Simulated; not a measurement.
# P2I4, BLYP: a self-consistent calculation at fixed positions

Program: an electronic-structure code (development build), plane waves with its own PAW datasets. The cell is strained, with displaced atoms. It was generated, and needn't be a real material.

## Input

Lengths are in Å, energies in eV and positions fractional. Keys for the starting density, mixing and convergence are left out.

```yaml
crystal:
  lattice:
    - [4.539337, 0.158728, -0.041652]
    - [1.272854, 7.040329, 0.109497]
    - [2.045794, 1.094199, 7.264293]
  atoms:
    - { symbol: P, position: [0.615049, 0.133931, 0.964483] }
    - { symbol: P, position: [0.39781, 0.854101, 0.03359] }
    - { symbol: I, position: [0.454387, 0.230062, 0.66295] }
    - { symbol: I, position: [0.554455, 0.773472, 0.328822] }
    - { symbol: I, position: [0.17282, 0.298959, 0.201015] }
    - { symbol: I, position: [0.815307, 0.690613, 0.808516] }
kpoints:
  mp_grid: { grid: [4, 3, 3], shift: [0.5, 0.0, 0.5] }
magnetization:
  spin_polarized: false
scf:
  occupations: { method: fermi_dirac }
  lower_state_search: "off"
hamiltonian:
  pseudopotentials: { kind: paw }
  xc: blyp
basis:
  ecutwfc: 420
```

## Result

- Free energy: -31642.3878 eV per cell, -5273.7313 eV per atom (its zero depends on the PAW datasets)
- Energy extrapolated to zero smearing: -31642.3878 eV per cell
- Valence electrons: 78
- k-points at the start of the run: 18
- Spin: not polarised

Electrons near each atom are the smooth valence density's integral over a sphere (radii in Å: P 1.39, I 1.40). The spheres may overlap, only waves up to 11 Å⁻¹ are summed, and the values aren't ionic charges.

| Atom | Electrons |
|---|---|
| P 1 | 4.32 |
| P 2 | 4.44 |
| I 3 | 15.08 |
| I 4 | 15.10 |
| I 5 | 15.06 |
| I 6 | 15.10 |

Long-wave Fourier components of the smooth valence density, as its integral over the cell times exp(-iG·r), in electrons:

| h k l | d, Å | Re | Im |
|---|---|---|---|
| 0 0 1 | 7.264 | 2.93 | -0.66 |
| 0 1 0 | 6.907 | -0.84 | -0.20 |
| 0 1 1 | 5.449 | -0.40 | 0.50 |
| 0 1 -1 | 4.655 | -1.22 | 2.31 |
| 1 0 0 | 4.319 | -17.8 | 1.25 |
| 1 0 1 | 4.159 | -4.04 | -0.02 |
| 1 1 1 | 4.038 | -25.9 | -0.25 |
| 1 1 0 | 3.973 | -35.1 | -1.31 |
| 0 0 2 | 3.632 | -25.7 | 0.52 |
| 0 2 0 | 3.453 | -39.9 | -0.72 |
| 0 1 2 | 3.444 | -24.3 | -0.44 |
| 1 -1 0 | 3.414 | 15.6 | 0.34 |
| 1 0 -1 | 3.384 | 24.1 | 1.37 |
| 0 2 1 | 3.327 | 23.1 | 0.35 |

This state isn't known to be the ground state.
